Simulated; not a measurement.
# Gd5Fe2B6, r2SCAN +U: a self-consistent calculation at fixed positions

Program: an electronic-structure code (development build), plane waves with its own PAW datasets. The cell is a known structure type with other elements put in, at an estimated volume. It was generated, and needn't be a real material.

## Input

Lengths are in Å, energies in eV and positions fractional. Keys for the starting density, mixing and convergence are left out.

```yaml
crystal:
  lattice:
    - [2.71117991, 4.69589962, 0.0]
    - [-2.71117991, 4.69589962, 0.0]
    - [0.0, -3.13059941, 8.02900428]
  atoms:
    - { symbol: Gd, position: [0.253, 0.253, 0.759] }
    - { symbol: Gd, position: [0.747, 0.747, 0.241] }
    - { symbol: Fe, position: [0.109, 0.109, 0.327] }
    - { symbol: Fe, position: [0.891, 0.891, 0.673] }
    - { symbol: B, position: [0.864, 0.136, 0.5] }
    - { symbol: B, position: [0.5, 0.864, 0.5] }
    - { symbol: B, position: [0.136, 0.5, 0.5] }
    - { symbol: B, position: [0.136, 0.864, 0.5] }
    - { symbol: B, position: [0.5, 0.136, 0.5] }
    - { symbol: B, position: [0.864, 0.5, 0.5] }
    - { symbol: Gd, position: [0.0, 0.0, 0.0] }
    - { symbol: Gd, position: [0.416, 0.416, 0.248] }
    - { symbol: Gd, position: [0.584, 0.584, 0.752] }
kpoints:
  mp_grid: { grid: [4, 4, 3], shift: [0.5, 0.5, 0.5] }
magnetization:
  spin_polarized: false
scf:
  occupations: { method: fermi_dirac }
hamiltonian:
  pseudopotentials: { kind: paw }
  xc: r2scan
  hubbard:
    projectors: all-electron-ortho-atomic
    sites: [{ species: Fe, l: d, u_eff: 2.98 }]
basis:
  ecutwfc: 500
```

## Result

- Free energy: -56597.1311 eV per cell, -4353.6255 eV per atom (its zero depends on the PAW datasets)
- Energy extrapolated to zero smearing: -56596.7968 eV per cell
- Valence electrons: 140
- k-points at the start of the run: 24 (the crystal's symmetry wasn't imposed)
- Spin: not polarised

Electrons near each atom are the smooth valence density's integral over a sphere (radii in Å: Gd 1.40, Fe 1.40, B 1.15). The spheres may overlap, only waves up to 11 Å⁻¹ are summed, and the values aren't ionic charges.

| Atom | Electrons |
|---|---|
| Gd 1 | 16.01 |
| Gd 2 | 16.01 |
| Fe 3 | 16.10 |
| Fe 4 | 16.10 |
| B 5 | 3.34 |
| B 6 | 3.35 |
| B 7 | 3.34 |
| B 8 | 3.34 |
| B 9 | 3.35 |
| B 10 | 3.34 |
| Gd 11 | 15.98 |
| Gd 12 | 15.95 |
| Gd 13 | 15.95 |

Eigenvalues of the Hubbard occupation matrices (for one spin):

- Fe 3 3d: 0.51 0.53 0.78 0.79 0.85
- Fe 4 3d: 0.51 0.53 0.78 0.79 0.85

Long-wave Fourier components of the smooth valence density, as its integral over the cell times exp(-iG·r), in electrons:

| h k l | d, Å | Re | Im |
|---|---|---|---|
| 0 0 1 | 8.029 | -11.9 | 0.00 |
| 0 1 0 | 4.609 | 12.2 | 0.00 |
| 1 0 0 | 4.609 | 12.2 | 0.00 |
| 1 1 -1 | 4.609 | 12.2 | 0.00 |
| 0 1 -1 | 4.375 | 3.98 | 0.00 |
| 1 0 -1 | 4.375 | 3.98 | 0.00 |
| 1 1 0 | 4.375 | 3.98 | 0.00 |
| 0 0 2 | 4.014 | -41.8 | 0.00 |
| 0 1 1 | 3.703 | -0.38 | 0.00 |
| 1 0 1 | 3.703 | -0.41 | 0.00 |
| 1 1 -2 | 3.703 | -0.38 | 0.00 |
| 0 1 -2 | 3.363 | 7.11 | 0.00 |
| 1 0 -2 | 3.363 | 7.12 | 0.00 |
| 1 1 1 | 3.363 | 7.11 | 0.00 |

This state isn't known to be the ground state.
